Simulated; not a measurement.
# NOH2, CAM-B3LYP: a self-consistent calculation at fixed positions

Program: an electronic-structure code (development build), plane waves with its own PAW datasets. The system is an isolated atom, molecule or cluster in a periodic box.

## Input

Lengths are in Å, energies in eV and positions fractional. Keys for the starting density, mixing and convergence are left out.

```yaml
crystal:
  lattice:
    - [11.299023, 0.0, 0.0]
    - [0.0, 12.086713, 0.0]
    - [0.0, 0.0, 11.583447]
  atoms:
    - { symbol: "N", position: [0.504687083, 0.477363377, 0.435874608], spin: 1.0 }
    - { symbol: O, position: [0.551075032, 0.538519719, 0.517037487], spin: 0.0 }
    - { symbol: H, position: [0.448924968, 0.423650299, 0.475856955], spin: 0.0 }
    - { symbol: H, position: [0.481016042, 0.576349701, 0.564125392], spin: 0.0 }
kpoints:
  mp_grid: { grid: [1, 1, 1], shift: [0, 0, 0] }
magnetization:
  spin_polarized: true
scf:
  occupations: { method: fermi_dirac, width: 0.0274 }
hamiltonian:
  pseudopotentials: { kind: paw }
  xc: cam_b3lyp
basis:
  ecutwfc: 420
```

## Result

- Free energy: -982.0060 eV per cell, -245.5015 eV per atom (its zero depends on the PAW datasets)
- Valence electrons: 13
- k-points at the start of the run: 1
- Spin: collinear
- Total spin moment of the cell: about 1.0 μB

Electrons near each atom are the smooth valence density's integral over a sphere (radii in Å: N 1.02, O 0.95, H 0.66). The spheres may overlap, only waves up to 11 Å⁻¹ are summed, and the values aren't ionic charges. The spin moments are the program's own, from other spheres that don't overlap.

| Atom | Electrons | Spin moment, μB |
|---|---|---|
| N 1 | 5.34 | 0.22 |
| O 2 | 5.99 | 0.07 |
| H 3 | 0.99 | 0.00 |
| H 4 | 0.83 | 0.02 |

Long-wave Fourier components of the smooth valence density, as its integral over the cell times exp(-iG·r), in electrons:

| h k l | d, Å | Re | Im |
|---|---|---|---|
| 0 1 0 | 12.087 | -12.3 | 0.70 |
| 0 0 1 | 11.583 | -12.1 | -1.24 |
| 1 0 0 | 11.299 | -12.2 | 1.79 |
| 0 1 1 | 8.363 | 10.8 | 0.49 |
| 0 1 -1 | 8.363 | 12.0 | -1.93 |
| 1 1 0 | 8.254 | 11.0 | -2.34 |
| 1 -1 0 | 8.254 | 12.1 | -1.09 |
| 1 0 1 | 8.088 | 11.2 | -0.50 |
| 1 0 -1 | 8.088 | 11.5 | -2.94 |
| 1 1 1 | 6.722 | -9.50 | 1.07 |
| 1 1 -1 | 6.722 | -11.0 | 3.52 |
| 1 -1 1 | 6.722 | -11.7 | -0.15 |
| 1 -1 -1 | 6.722 | -10.8 | 2.16 |
| 0 2 0 | 6.043 | 10.3 | -1.26 |

This state isn't known to be the ground state.
